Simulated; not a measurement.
# Co4Rh4As4, PBE: a self-consistent calculation at fixed positions

Program: an electronic-structure code (development build), plane waves with its own PAW datasets. The cell is strained, with displaced atoms. It was generated, and needn't be a real material.

## Input

Lengths are in Å, energies in eV and positions fractional. Keys for the starting density, mixing and convergence are left out.

```yaml
crystal:
  lattice:
    - [6.114105, 0.023449, -0.082035]
    - [0.014843, 3.813673, -0.153607]
    - [-0.097436, -0.288228, 6.984671]
  atoms:
    - { symbol: Co, position: [0.876226, 0.186688, 0.056661] }
    - { symbol: Co, position: [0.614787, 0.768549, 0.555819] }
    - { symbol: Co, position: [0.332732, 0.280021, 0.44111] }
    - { symbol: Co, position: [0.139276, 0.72913, 0.959312] }
    - { symbol: Rh, position: [0.954118, 0.260165, 0.660194] }
    - { symbol: Rh, position: [0.526467, 0.678589, 0.178831] }
    - { symbol: Rh, position: [0.462598, 0.226088, 0.819336] }
    - { symbol: Rh, position: [0.007025, 0.742219, 0.326083] }
    - { symbol: As, position: [0.235485, 0.269407, 0.125883] }
    - { symbol: As, position: [0.262772, 0.787601, 0.65459] }
    - { symbol: As, position: [0.7423, 0.283464, 0.3516] }
    - { symbol: As, position: [0.735097, 0.707744, 0.86008] }
kpoints:
  mp_grid: { grid: [3, 5, 3], shift: [0.5, 0.0, 0.5] }
magnetization:
  spin_polarized: false
scf:
  occupations: { method: fermi_dirac }
  lower_state_search: "off"
hamiltonian:
  pseudopotentials: { kind: paw }
  xc: pbe
basis:
  ecutwfc: 420
```

## Result

- Free energy: -65542.5892 eV per cell, -5461.8824 eV per atom (its zero depends on the PAW datasets)
- Energy extrapolated to zero smearing: -65542.3823 eV per cell
- Valence electrons: 196
- k-points at the start of the run: 23
- Spin: not polarised

Electrons near each atom are the smooth valence density's integral over a sphere (radii in Å: Co 1.39, Rh 1.40, As 1.40). The spheres may overlap, only waves up to 11 Å⁻¹ are summed, and the values aren't ionic charges.

| Atom | Electrons |
|---|---|
| Co 1 | 17.14 |
| Co 2 | 17.10 |
| Co 3 | 16.91 |
| Co 4 | 17.11 |
| Rh 5 | 16.24 |
| Rh 6 | 16.40 |
| Rh 7 | 16.48 |
| Rh 8 | 16.30 |
| As 9 | 14.76 |
| As 10 | 14.63 |
| As 11 | 14.66 |
| As 12 | 14.51 |

Long-wave Fourier components of the smooth valence density, as its integral over the cell times exp(-iG·r), in electrons:

| h k l | d, Å | Re | Im |
|---|---|---|---|
| 0 0 1 | 6.965 | 0.83 | -1.29 |
| 1 0 0 | 6.112 | -0.09 | -1.67 |
| 1 0 -1 | 4.657 | 10.9 | 3.58 |
| 1 0 1 | 4.534 | 13.8 | -7.27 |
| 0 1 0 | 3.804 | -6.55 | -0.35 |
| 0 0 2 | 3.483 | 5.82 | -3.02 |
| 0 1 -1 | 3.459 | 9.73 | -7.00 |
| 1 1 0 | 3.238 | 2.69 | -4.07 |
| 0 1 1 | 3.230 | -8.92 | 8.74 |
| 1 -1 0 | 3.221 | 6.55 | 5.10 |
| 1 0 -2 | 3.062 | 14.4 | -3.21 |
| 2 0 0 | 3.056 | -6.86 | 1.86 |
| 1 1 -1 | 3.035 | 4.90 | 12.1 |
| 1 0 2 | 2.992 | -3.43 | -6.89 |

This state isn't known to be the ground state.
